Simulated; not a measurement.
# Ru2LiO6Zn3, r2SCAN: a self-consistent calculation at fixed positions

Program: an electronic-structure code (development build), plane waves with its own PAW datasets. The cell is a known structure type with other elements put in, at an estimated volume. It was generated, and needn't be a real material.

## Input

Lengths are in Å, energies in eV and positions fractional. Keys for the starting density, mixing and convergence are left out.

```yaml
crystal:
  lattice:
    - [2.549021, 4.407267, 0.0]
    - [2.549021, -4.407267, 0.0]
    - [1.724627, 0.0, -6.128996]
  atoms:
    - { symbol: Ru, position: [0.3337, 0.6663, 0.0] }
    - { symbol: Ru, position: [0.6663, 0.3337, 0.0] }
    - { symbol: Li, position: [0.0, 0.0, 0.0] }
    - { symbol: O, position: [0.39, 0.39, 0.848] }
    - { symbol: O, position: [0.61, 0.61, 0.152] }
    - { symbol: O, position: [0.7214, 0.0746, 0.836] }
    - { symbol: O, position: [0.9254, 0.2786, 0.164] }
    - { symbol: O, position: [0.2786, 0.9254, 0.164] }
    - { symbol: O, position: [0.0746, 0.7214, 0.836] }
    - { symbol: Zn, position: [0.8234, 0.1766, 0.5] }
    - { symbol: Zn, position: [0.1766, 0.8234, 0.5] }
    - { symbol: Zn, position: [0.5, 0.5, 0.5] }
kpoints:
  mp_grid: { grid: [4, 4, 3], shift: [0.5, 0.5, 0.5] }
magnetization:
  spin_polarized: false
scf:
  occupations: { method: gaussian, width: 0.0278 }
  lower_state_search: "off"
hamiltonian:
  pseudopotentials: { kind: paw }
  xc: r2scan
basis:
  ecutwfc: 500
```

## Result

- Free energy: -25370.6285 eV per cell, -2114.2190 eV per atom (its zero depends on the PAW datasets)
- Energy extrapolated to zero smearing: -25370.6264 eV per cell
- Valence electrons: 107
- k-points at the start of the run: 16
- Spin: not polarised

Electrons near each atom are the smooth valence density's integral over a sphere (radii in Å: Ru 1.40, Li 1.40, O 0.95, Zn 1.40). The spheres may overlap, only waves up to 11 Å⁻¹ are summed, and the values aren't ionic charges.

| Atom | Electrons |
|---|---|
| Ru 1 | 16.17 |
| Ru 2 | 16.17 |
| Li 3 | 3.96 |
| O 4 | 5.79 |
| O 5 | 5.79 |
| O 6 | 5.77 |
| O 7 | 5.77 |
| O 8 | 5.77 |
| O 9 | 5.77 |
| Zn 10 | 11.16 |
| Zn 11 | 11.16 |
| Zn 12 | 11.06 |

Long-wave Fourier components of the smooth valence density, as its integral over the cell times exp(-iG·r), in electrons:

| h k l | d, Å | Re | Im |
|---|---|---|---|
| 0 0 1 | 6.129 | 16.0 | 0.00 |
| 1 -1 0 | 4.407 | -14.1 | 0.00 |
| 1 0 0 | 4.288 | -11.5 | 0.00 |
| 0 1 0 | 4.288 | -11.5 | 0.00 |
| 1 0 1 | 3.984 | -8.48 | 0.00 |
| 0 1 1 | 3.984 | -8.48 | 0.00 |
| 1 -1 1 | 3.578 | -7.17 | 0.00 |
| 1 -1 -1 | 3.578 | -7.17 | 0.00 |
| 1 0 -1 | 3.178 | -8.38 | 0.00 |
| 0 1 -1 | 3.178 | -8.38 | 0.00 |
| 0 0 2 | 3.064 | 35.1 | 0.00 |
| 0 1 2 | 2.830 | -7.70 | 0.00 |
| 1 0 2 | 2.830 | -7.70 | 0.00 |
| 1 1 1 | 2.526 | -21.0 | 0.00 |

This state isn't known to be the ground state.
